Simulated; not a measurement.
# Sr4Au4In2, r2SCAN: a self-consistent calculation at fixed positions

Program: an electronic-structure code (development build), plane waves with its own PAW datasets. The cell is a known structure type with other elements put in, at an estimated volume, with no exact symmetry. It was generated, and needn't be a real material.

## Input

Lengths are in Å, energies in eV and positions fractional. Keys for the starting density, mixing and convergence are left out.

```yaml
crystal:
  lattice:
    - [-0.05052166, 6.10584287, -0.02762911]
    - [5.47376933, -3.09681623, -0.02887425]
    - [2.10686461, 0.02050368, -8.21297056]
  atoms:
    - { symbol: Sr, position: [0.480561, 0.708167, 0.644333] }
    - { symbol: Sr, position: [0.783743, 0.310545, 0.84948] }
    - { symbol: Sr, position: [0.508892, 0.306343, 0.352204] }
    - { symbol: Sr, position: [0.210253, 0.706485, 0.146565] }
    - { symbol: Au, position: [0.258829, 0.271378, 0.002101] }
    - { symbol: Au, position: [0.983432, 0.725234, 0.500499] }
    - { symbol: Au, position: [0.744208, 0.741055, 0.996046] }
    - { symbol: Au, position: [0.010999, 0.265408, 0.501522] }
    - { symbol: In, position: [0.133464, 0.002258, 0.748811] }
    - { symbol: In, position: [0.865402, 0.008202, 0.248361] }
kpoints:
  mp_grid: { grid: [4, 4, 3], shift: [0.0, 0.0, 0.5] }
magnetization:
  spin_polarized: false
scf:
  occupations: { method: fermi_dirac }
  lower_state_search: "off"
hamiltonian:
  pseudopotentials: { kind: paw }
  xc: r2scan
basis:
  ecutwfc: 500
```

## Result

- Free energy: -78105.5575 eV per cell, -7810.5558 eV per atom (its zero depends on the PAW datasets)
- Energy extrapolated to zero smearing: -78105.4709 eV per cell
- Valence electrons: 142
- k-points at the start of the run: 26
- Spin: not polarised

Electrons near each atom are the smooth valence density's integral over a sphere (radii in Å: Sr 1.40, Au 1.40, In 1.40). The spheres may overlap, only waves up to 11 Å⁻¹ are summed, and the values aren't ionic charges.

| Atom | Electrons |
|---|---|
| Sr 1 | 8.02 |
| Sr 2 | 8.02 |
| Sr 3 | 8.02 |
| Sr 4 | 8.02 |
| Au 5 | 17.90 |
| Au 6 | 17.89 |
| Au 7 | 17.90 |
| Au 8 | 17.91 |
| In 9 | 11.56 |
| In 10 | 11.54 |

Long-wave Fourier components of the smooth valence density, as its integral over the cell times exp(-iG·r), in electrons:

| h k l | d, Å | Re | Im |
|---|---|---|---|
| 0 0 1 | 8.196 | -0.19 | 0.45 |
| 1 -1 0 | 5.324 | 33.6 | 0.66 |
| 0 1 0 | 5.266 | 4.98 | -0.25 |
| 1 0 0 | 5.241 | 33.6 | 0.21 |
| 0 1 1 | 5.059 | 0.09 | 0.17 |
| 1 -1 -1 | 4.735 | 16.5 | 0.35 |
| 1 0 1 | 4.715 | -17.3 | -0.01 |
| 1 -1 1 | 4.236 | 27.4 | 0.09 |
| 1 0 -1 | 4.167 | -26.2 | -0.39 |
| 0 0 2 | 4.098 | 32.4 | -0.54 |
| 0 1 -1 | 3.990 | 1.60 | 0.33 |
| 0 1 2 | 3.730 | -2.40 | -0.29 |
| 1 0 2 | 3.464 | 3.86 | -0.49 |
| 1 -1 -2 | 3.457 | 5.29 | -0.25 |

This state isn't known to be the ground state.
